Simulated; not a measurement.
# Pd5FY2, r2SCAN: a self-consistent calculation at fixed positions

Program: an electronic-structure code (development build), plane waves with its own PAW datasets. The cell is a crystal's, with a point defect. It was generated, and needn't be a real material.

## Input

Lengths are in Å, energies in eV and positions fractional. Keys for the starting density, mixing and convergence are left out.

```yaml
crystal:
  lattice:
    - [4.050194, 0.012867, -4.066387]
    - [0.011221, 4.053845, -0.001646]
    - [4.048931, 0.009575, 4.065124]
  atoms:
    - { symbol: Pd, position: [0.264357, 0.505054, 0.795449] }
    - { symbol: Pd, position: [0.761805, 0.516798, 0.217019] }
    - { symbol: Pd, position: [0.022421, 0.033269, 0.503729] }
    - { symbol: Pd, position: [0.494177, 0.974536, 0.96369] }
    - { symbol: F, position: [0.278412, 0.552455, 0.261633] }
    - { symbol: Pd, position: [0.709187, 0.471849, 0.760282] }
    - { symbol: "Y", position: [0.996474, 0.989734, 0.982819] }
    - { symbol: "Y", position: [0.49835, 0.956589, 0.483157] }
kpoints:
  mp_grid: { grid: [3, 5, 3], shift: [0.5, 0.5, 0.5] }
magnetization:
  spin_polarized: true
scf:
  occupations: { method: fermi_dirac, width: 0.0943 }
hamiltonian:
  pseudopotentials: { kind: paw }
  xc: r2scan
basis:
  ecutwfc: 500
```

## Result

- Free energy: -43462.4722 eV per cell, -5432.8090 eV per atom (its zero depends on the PAW datasets)
- Energy extrapolated to zero smearing: -43462.4432 eV per cell
- Valence electrons: 119
- k-points at the start of the run: 23
- Spin: collinear, with every site's spin moment under 0.01 μB

Electrons near each atom are the smooth valence density's integral over a sphere (radii in Å: Pd 1.40, F 0.96, Y 1.40). The spheres may overlap, only waves up to 11 Å⁻¹ are summed, and the values aren't ionic charges.

| Atom | Electrons |
|---|---|
| Pd 1 | 17.52 |
| Pd 2 | 17.39 |
| Pd 3 | 17.30 |
| Pd 4 | 17.57 |
| F 5 | 6.67 |
| Pd 6 | 17.53 |
| Y 7 | 9.05 |
| Y 8 | 8.94 |

Long-wave Fourier components of the smooth valence density, as its integral over the cell times exp(-iG·r), in electrons:

| h k l | d, Å | Re | Im |
|---|---|---|---|
| 1 0 0 | 5.739 | -5.53 | 6.25 |
| 0 0 1 | 5.737 | 7.85 | 13.0 |
| 1 0 -1 | 4.066 | -22.0 | 8.07 |
| 0 1 0 | 4.054 | -6.55 | 3.13 |
| 1 0 1 | 4.050 | -6.37 | -4.10 |
| 1 1 0 | 3.318 | 7.02 | -14.1 |
| 0 1 1 | 3.316 | -1.77 | -0.03 |
| 0 1 -1 | 3.306 | -11.2 | 6.91 |
| 1 -1 0 | 3.304 | 1.52 | -3.11 |
| 1 1 1 | 2.873 | -17.9 | 7.62 |
| 1 1 -1 | 2.872 | -5.39 | -0.79 |
| 2 0 0 | 2.870 | -5.13 | -1.93 |
| 1 -1 -1 | 2.869 | -6.64 | -1.93 |
| 0 0 2 | 2.869 | -5.20 | 10.3 |

This state isn't known to be the ground state.
